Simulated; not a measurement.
# SnPrPt, a composed functional: a self-consistent calculation at fixed positions

Program: an electronic-structure code (development build), plane waves with its own PAW datasets. The cell is a known structure type with other elements put in, at an estimated volume. It was generated, and needn't be a real material.

## Input

Lengths are in Å, energies in eV and positions fractional. Keys for the starting density, mixing and convergence are left out.

```yaml
crystal:
  lattice:
    - [0.0, 3.40520885, 3.40520885]
    - [3.40520885, 0.0, 3.40520885]
    - [3.40520885, 3.40520885, 0.0]
  atoms:
    - { symbol: Sn, position: [0.5, 0.5, 0.5] }
    - { symbol: Pr, position: [0.0, 0.0, 0.0] }
    - { symbol: Pt, position: [0.25, 0.25, 0.25] }
kpoints:
  mp_grid: { grid: [5, 5, 5], shift: [0.0, 0.0, 0.0] }
magnetization:
  spin_polarized: false
scf:
  occupations: { method: gaussian, width: 0.0202 }
  lower_state_search: standard
hamiltonian:
  pseudopotentials: { kind: paw }
  xc: { exchange: r2scan, correlation: pbe }
basis:
  ecutwfc: 500
```

## Result

- Free energy: -25522.2703 eV per cell, -8507.4234 eV per atom (its zero depends on the PAW datasets)
- Energy extrapolated to zero smearing: -25522.2690 eV per cell
- Valence electrons: 45
- k-points at the start of the run: 63 (the crystal's symmetry wasn't imposed)
- Spin: not polarised

Electrons near each atom are the smooth valence density's integral over a sphere (radii in Å: Sn 1.40, Pr 1.40, Pt 1.40). The spheres may overlap, only waves up to 11 Å⁻¹ are summed, and the values aren't ionic charges.

| Atom | Electrons |
|---|---|
| Sn 1 | 12.23 |
| Pr 2 | 10.39 |
| Pt 3 | 17.03 |

Long-wave Fourier components of the smooth valence density, as the integral over the cell of the density times exp(-iG·r), in electrons:

| h k l | d, Å | Re | Im |
|---|---|---|---|
| 0 1 0 | 3.932 | -2.34 | -13.4 |
| 1 0 0 | 3.932 | -2.34 | -13.4 |
| 0 0 1 | 3.932 | -2.34 | -13.4 |
| 1 1 1 | 3.932 | -2.34 | 13.4 |
| 1 1 0 | 3.405 | 3.41 | 0.00 |
| 0 1 1 | 3.405 | 3.38 | 0.01 |
| 1 0 1 | 3.405 | 3.41 | 0.00 |
| 1 2 1 | 2.408 | 18.7 | 0.00 |
| 1 -1 0 | 2.408 | 18.7 | 0.00 |
| 2 1 1 | 2.408 | 18.8 | 0.00 |
| 0 1 -1 | 2.408 | 18.8 | 0.00 |
| 1 0 -1 | 2.408 | 18.7 | 0.00 |
| 1 1 2 | 2.408 | 18.7 | 0.00 |
| 0 2 1 | 2.053 | -2.83 | 6.55 |

This state isn't known to be the ground state. Spin polarisation was switched off, and a magnetic state may lie much lower.
